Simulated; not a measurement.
# ZrGaNi, a composed functional: a self-consistent calculation at fixed positions

Program: an electronic-structure code (development build), plane waves with its own PAW datasets. The cell is a known structure type with other elements put in, then strained and with its atoms displaced. It was generated, and needn't be a real material.

## Input

Lengths are in Å, energies in eV and positions fractional. Keys for the starting density, mixing and convergence are left out.

```yaml
crystal:
  lattice:
    - [-0.057446, 2.612657, 2.754053]
    - [2.714719, -0.087569, 2.784175]
    - [2.732856, 2.660916, -0.105706]
  atoms:
    - { symbol: Zr, position: [0.491193, 0.477799, 0.543315], spin: 0.0 }
    - { symbol: Ga, position: [0.010171, 0.981814, 0.015922], spin: 0.0 }
    - { symbol: Ni, position: [0.275838, 0.248739, 0.251303], spin: 2.0 }
kpoints:
  mp_grid: { grid: [6, 6, 6], shift: [0, 0, 0] }
magnetization:
  spin_polarized: true
scf:
  occupations: { method: fermi_dirac, width: 0.0209 }
hamiltonian:
  pseudopotentials: { kind: paw }
  xc:
    exchange: pbe
    correlation: pbe
    exx: { coeff: 0.397, omega: 0.124 }
basis:
  ecutwfc: 420
```

## Result

- Free energy: -13808.0808 eV per cell, -4602.6936 eV per atom (its zero depends on the PAW datasets)
- Energy extrapolated to zero smearing: -13808.0807 eV per cell
- Valence electrons: 43
- k-points at the start of the run: 112
- Spin: collinear
- Total spin moment of the cell: about 0.7 μB

Electrons near each atom are the smooth valence density's integral over a sphere (radii in Å: Zr 1.40, Ga 1.40, Ni 1.38). The spheres may overlap, only waves up to 11 Å⁻¹ are summed, and the values aren't ionic charges. The spin moments are the program's own, from other spheres that don't overlap.

| Atom | Electrons | Spin moment, μB |
|---|---|---|
| Zr 1 | 10.51 | 0.13 |
| Ga 2 | 12.73 | 0.07 |
| Ni 3 | 18.81 | 0.17 |

Long-wave Fourier components of the smooth valence density, as the integral over the cell of the density times exp(-iG·r), in electrons:

| h k l | d, Å | Re | Im |
|---|---|---|---|
| 0 0 1 | 3.239 | 3.17 | -13.5 |
| 0 1 0 | 3.214 | 3.17 | -14.0 |
| 1 0 0 | 3.165 | 0.80 | -14.9 |
| 1 1 1 | 3.079 | 5.46 | 13.8 |
| 1 1 0 | 2.818 | 1.04 | 3.56 |
| 0 1 1 | 2.752 | 0.78 | -0.55 |
| 1 0 1 | 2.678 | 0.61 | -0.28 |
| 1 0 -1 | 1.997 | 20.2 | -0.35 |
| 0 1 -1 | 1.991 | 20.0 | 2.87 |
| 1 2 1 | 1.942 | 19.8 | -0.96 |
| 1 -1 0 | 1.934 | 19.6 | -3.16 |
| 1 1 2 | 1.904 | 19.2 | -3.67 |
| 2 1 1 | 1.895 | 18.9 | -4.02 |
| 1 1 -1 | 1.723 | 2.69 | -9.05 |

This state isn't known to be the ground state.
